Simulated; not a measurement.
# Cu4S6Sn2, PBE: a self-consistent calculation at fixed positions

Program: an electronic-structure code (development build), plane waves with its own PAW datasets. The cell is a slab in vacuum. It was generated, and needn't be a real material.

## Input

Lengths are in Å, energies in eV and positions fractional. Keys for the starting density, mixing and convergence are left out.

```yaml
crystal:
  lattice:
    - [6.617538, 0.0, 0.0]
    - [2.074915, 6.233803, 0.0]
    - [0.0, 0.0, 20.89353122]
  atoms:
    - { symbol: Cu, position: [0.508718, 0.469532, 0.4962452] }
    - { symbol: Cu, position: [0.045816, 0.950378, 0.50790826] }
    - { symbol: Cu, position: [0.027034, 0.493887, 0.41074764] }
    - { symbol: Cu, position: [0.515751, 0.974792, 0.59496459] }
    - { symbol: S, position: [0.90577, 0.855129, 0.39807996] }
    - { symbol: S, position: [0.458843, 0.340956, 0.60192004] }
    - { symbol: S, position: [0.366357, 0.846033, 0.50417921] }
    - { symbol: S, position: [0.877406, 0.346291, 0.50175272] }
    - { symbol: S, position: [0.858154, 0.886987, 0.58780312] }
    - { symbol: S, position: [0.383093, 0.357105, 0.43155143] }
    - { symbol: Sn, position: [0.003995, 0.496478, 0.59172709] }
    - { symbol: Sn, position: [0.51086, 0.006173, 0.42136043] }
kpoints:
  mp_grid: { grid: [3, 3, 1], shift: [0.5, 0.0, 0.0] }
magnetization:
  spin_polarized: false
scf:
  occupations: { method: fermi_dirac }
hamiltonian:
  pseudopotentials: { kind: paw }
  xc: pbe
basis:
  ecutwfc: 420
```

## Result

- Free energy: -43960.1936 eV per cell, -3663.3495 eV per atom (its zero depends on the PAW datasets)
- Energy extrapolated to zero smearing: -43960.1006 eV per cell
- Valence electrons: 140
- k-points at the start of the run: 5
- Spin: not polarised

Electrons near each atom are the smooth valence density's integral over a sphere (radii in Å: Cu 1.40, S 1.32, Sn 1.40). The spheres may overlap, only waves up to 11 Å⁻¹ are summed, and the values aren't ionic charges.

| Atom | Electrons |
|---|---|
| Cu 1 | 19.21 |
| Cu 2 | 18.89 |
| Cu 3 | 18.43 |
| Cu 4 | 18.54 |
| S 5 | 5.22 |
| S 6 | 5.16 |
| S 7 | 5.64 |
| S 8 | 5.37 |
| S 9 | 5.45 |
| S 10 | 6.03 |
| Sn 11 | 12.16 |
| Sn 12 | 12.41 |

Long-wave Fourier components of the smooth valence density, as its integral over the cell times exp(-iG·r), in electrons:

| h k l | d, Å | Re | Im |
|---|---|---|---|
| 0 0 1 | 20.893 | -125 | 2.90 |
| 0 0 2 | 10.447 | 84.9 | -3.73 |
| 0 0 3 | 6.965 | -36.6 | 1.73 |
| 1 0 0 | 6.279 | -1.79 | -2.90 |
| 0 1 0 | 6.234 | 0.26 | 2.50 |
| 1 0 1 | 6.013 | -0.72 | -4.62 |
| 1 0 -1 | 6.013 | 4.55 | 11.4 |
| 0 1 1 | 5.974 | -0.87 | 6.03 |
| 0 1 -1 | 5.974 | 0.73 | -10.3 |
| 1 0 2 | 5.382 | 2.42 | 7.39 |
| 1 0 -2 | 5.382 | -6.78 | -16.4 |
| 0 1 2 | 5.353 | 1.79 | -13.0 |
| 0 1 -2 | 5.353 | -2.54 | 15.5 |
| 1 1 0 | 5.348 | -19.3 | 14.8 |

This state isn't known to be the ground state.
